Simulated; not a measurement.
# Rh4LaYb, r2SCAN: a self-consistent calculation at fixed positions

Program: an electronic-structure code (development build), plane waves with its own PAW datasets. The cell is a crystal's, with a point defect. It was generated, and needn't be a real material.

## Input

Lengths are in Å, energies in eV and positions fractional. Keys for the starting density, mixing and convergence are left out.

```yaml
crystal:
  lattice:
    - [-0.048898, 3.892379, 3.820523]
    - [3.812416, -0.011308, 3.782933]
    - [3.853858, 3.896231, -0.05275]
  atoms:
    - { symbol: Rh, position: [0.60306, 0.645781, 0.63826] }
    - { symbol: Rh, position: [0.12486, 0.637885, 0.608922] }
    - { symbol: Rh, position: [0.604477, 0.612393, 0.138977] }
    - { symbol: Rh, position: [0.627553, 0.132025, 0.588619] }
    - { symbol: La, position: [0.001284, 0.00515, 0.003672] }
    - { symbol: Yb, position: [0.211125, 0.276084, 0.247232] }
kpoints:
  mp_grid: { grid: [4, 4, 4], shift: [0.0, 0.0, 0.0] }
magnetization:
  spin_polarized: false
scf:
  occupations: { method: fermi_dirac }
  lower_state_search: standard
hamiltonian:
  pseudopotentials: { kind: paw }
  xc: r2scan
basis:
  ecutwfc: 500
```

## Result

- Free energy: -45735.1502 eV per cell, -7622.5250 eV per atom (its zero depends on the PAW datasets)
- Energy extrapolated to zero smearing: -45735.0015 eV per cell
- Valence electrons: 103
- k-points at the start of the run: 36
- Spin: not polarised

Electrons near each atom are the smooth valence density's integral over a sphere (radii in Å: Rh 1.40, La 1.40, Yb 1.40). The spheres may overlap, only waves up to 11 Å⁻¹ are summed, and the values aren't ionic charges.

| Atom | Electrons |
|---|---|
| Rh 1 | 16.29 |
| Rh 2 | 16.29 |
| Rh 3 | 16.31 |
| Rh 4 | 16.32 |
| La 5 | 8.30 |
| Yb 6 | 22.07 |

Long-wave Fourier components of the smooth valence density, as its integral over the cell times exp(-iG·r), in electrons:

| h k l | d, Å | Re | Im |
|---|---|---|---|
| 0 0 1 | 4.497 | -15.3 | -4.01 |
| 1 0 0 | 4.491 | -10.2 | -2.39 |
| 0 1 0 | 4.432 | -14.9 | 0.41 |
| 1 1 1 | 4.415 | -10.7 | -3.69 |
| 1 0 1 | 3.900 | -10.7 | -4.78 |
| 0 1 1 | 3.857 | -17.4 | 2.48 |
| 1 1 0 | 3.827 | -8.34 | -1.51 |
| 1 0 -1 | 2.749 | 18.1 | 2.18 |
| 1 -1 0 | 2.745 | 17.2 | 8.28 |
| 1 1 2 | 2.740 | 17.9 | 7.76 |
| 0 1 -1 | 2.737 | 18.8 | -4.05 |
| 2 1 1 | 2.726 | 17.3 | 8.03 |
| 1 2 1 | 2.685 | 18.4 | 0.81 |
| 1 0 2 | 2.352 | 9.05 | 25.5 |

This state isn't known to be the ground state.
